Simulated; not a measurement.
# Se4Sr2Sn, a composed functional: a self-consistent calculation at fixed positions

Program: an electronic-structure code (development build), plane waves with its own PAW datasets. The cell is disordered. It was generated, and needn't be a real material.

## Input

Lengths are in Å, energies in eV and positions fractional. Keys for the starting density, mixing and convergence are left out.

```yaml
crystal:
  lattice:
    - [4.792988, 0.732432, 1.123299]
    - [-1.026856, 5.41692, 0.398542]
    - [-1.033256, -0.698776, 5.838053]
  atoms:
    - { symbol: Se, position: [0.513828, 0.813028, 0.460792] }
    - { symbol: Se, position: [0.647063, 0.201683, 0.136887] }
    - { symbol: Sr, position: [0.741196, 0.67593, 0.898231] }
    - { symbol: Sr, position: [0.012031, 0.535683, 0.382169] }
    - { symbol: Se, position: [0.848289, 0.177756, 0.737166] }
    - { symbol: Se, position: [0.445873, 0.252294, 0.532866] }
    - { symbol: Sn, position: [0.261485, 0.002971, 0.90544] }
kpoints:
  mp_grid: { grid: [4, 3, 3], shift: [0.5, 0.5, 0.0] }
magnetization:
  spin_polarized: false
scf:
  occupations: { method: fermi_dirac }
  lower_state_search: "off"
hamiltonian:
  pseudopotentials: { kind: paw }
  xc: { exchange: r2scan, correlation: pbe }
basis:
  ecutwfc: 500
```

## Result

- Free energy: -35060.1089 eV per cell, -5008.5870 eV per atom (its zero depends on the PAW datasets)
- Energy extrapolated to zero smearing: -35060.0684 eV per cell
- Valence electrons: 98
- k-points at the start of the run: 18
- Spin: not polarised

Electrons near each atom are the smooth valence density's integral over a sphere (radii in Å: Se 1.40, Sr 1.40, Sn 1.40). The spheres may overlap, only waves up to 11 Å⁻¹ are summed, and the values aren't ionic charges.

| Atom | Electrons |
|---|---|
| Se 1 | 15.21 |
| Se 2 | 15.23 |
| Sr 3 | 8.17 |
| Sr 4 | 8.13 |
| Se 5 | 15.43 |
| Se 6 | 15.32 |
| Sn 7 | 12.40 |

Long-wave Fourier components of the smooth valence density, as its integral over the cell times exp(-iG·r), in electrons:

| h k l | d, Å | Re | Im |
|---|---|---|---|
| 0 0 1 | 5.965 | -9.40 | 8.92 |
| 0 1 0 | 5.527 | 16.5 | -18.9 |
| 1 0 0 | 4.973 | -21.1 | 14.2 |
| 0 1 -1 | 4.077 | 2.63 | -12.2 |
| 0 1 1 | 4.031 | 13.5 | 6.80 |
| 1 0 1 | 3.890 | 13.1 | 14.7 |
| 1 0 -1 | 3.753 | 12.6 | -3.29 |
| 1 -1 0 | 3.730 | -17.8 | -5.59 |
| 1 1 0 | 3.664 | -1.42 | -2.19 |
| 1 -1 1 | 3.214 | -2.95 | -1.63 |
| 1 1 1 | 3.150 | 22.8 | 2.16 |
| 1 -1 -1 | 3.114 | 2.23 | -21.3 |
| 1 1 -1 | 3.095 | 0.15 | -11.1 |
| 0 0 2 | 2.983 | 12.0 | 4.91 |

This state isn't known to be the ground state.
